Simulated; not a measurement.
# Au2Sr2H2, r2SCAN: a self-consistent calculation at fixed positions

Program: an electronic-structure code (development build), plane waves with its own PAW datasets. The cell is a known structure type with other elements put in, at an estimated volume. It was generated, and needn't be a real material.

## Input

Lengths are in Å, energies in eV and positions fractional. Keys for the starting density, mixing and convergence are left out.

```yaml
crystal:
  lattice:
    - [2.129311, 3.688075, 0.0]
    - [-2.129311, 3.688075, 0.0]
    - [0.0, 0.0, 7.92658]
  atoms:
    - { symbol: Au, position: [0.0, 0.0, 0.0] }
    - { symbol: Au, position: [0.0, 0.0, 0.5] }
    - { symbol: Sr, position: [0.3333, 0.3334, 0.25] }
    - { symbol: Sr, position: [0.6666, 0.6667, 0.75] }
    - { symbol: H, position: [0.3333, 0.3334, 0.75] }
    - { symbol: H, position: [0.6666, 0.6667, 0.25] }
kpoints:
  mp_grid: { grid: [5, 5, 3], shift: [0.0, 0.0, 0.5] }
magnetization:
  spin_polarized: false
scf:
  occupations: { method: gaussian, width: 0.0482 }
  lower_state_search: "off"
hamiltonian:
  pseudopotentials: { kind: paw }
  xc: r2scan
basis:
  ecutwfc: 500
```

## Result

- Free energy: -33472.0364 eV per cell, -5578.6727 eV per atom (its zero depends on the PAW datasets)
- Energy extrapolated to zero smearing: -33472.0364 eV per cell
- Valence electrons: 60
- k-points at the start of the run: 18
- Spin: not polarised

Electrons near each atom are the smooth valence density's integral over a sphere (radii in Å: Au 1.40, Sr 1.40, H 0.66). The spheres may overlap, only waves up to 11 Å⁻¹ are summed, and the values aren't ionic charges.

| Atom | Electrons |
|---|---|
| Au 1 | 17.89 |
| Au 2 | 17.89 |
| Sr 3 | 8.05 |
| Sr 4 | 8.05 |
| H 5 | 0.63 |
| H 6 | 0.63 |

Long-wave Fourier components of the smooth valence density, as its integral over the cell times exp(-iG·r), in electrons:

| h k l | d, Å | Re | Im |
|---|---|---|---|
| 0 0 2 | 3.963 | 14.6 | 0.00 |
| 1 1 0 | 3.688 | 20.9 | 0.00 |
| 0 1 0 | 3.688 | 20.9 | 0.00 |
| 1 0 0 | 3.688 | 20.9 | 0.00 |
| 1 1 1 | 3.344 | 7.46 | 0.00 |
| 1 1 -1 | 3.344 | -7.46 | 0.00 |
| 0 1 1 | 3.344 | -7.46 | 0.00 |
| 0 1 -1 | 3.344 | 7.46 | 0.00 |
| 1 0 1 | 3.344 | -7.46 | 0.00 |
| 1 0 -1 | 3.344 | 7.46 | 0.00 |
| 1 1 2 | 2.700 | 26.1 | 0.00 |
| 1 1 -2 | 2.700 | 26.1 | 0.00 |
| 0 1 2 | 2.700 | 26.1 | 0.00 |
| 0 1 -2 | 2.700 | 26.1 | 0.00 |

This state isn't known to be the ground state.
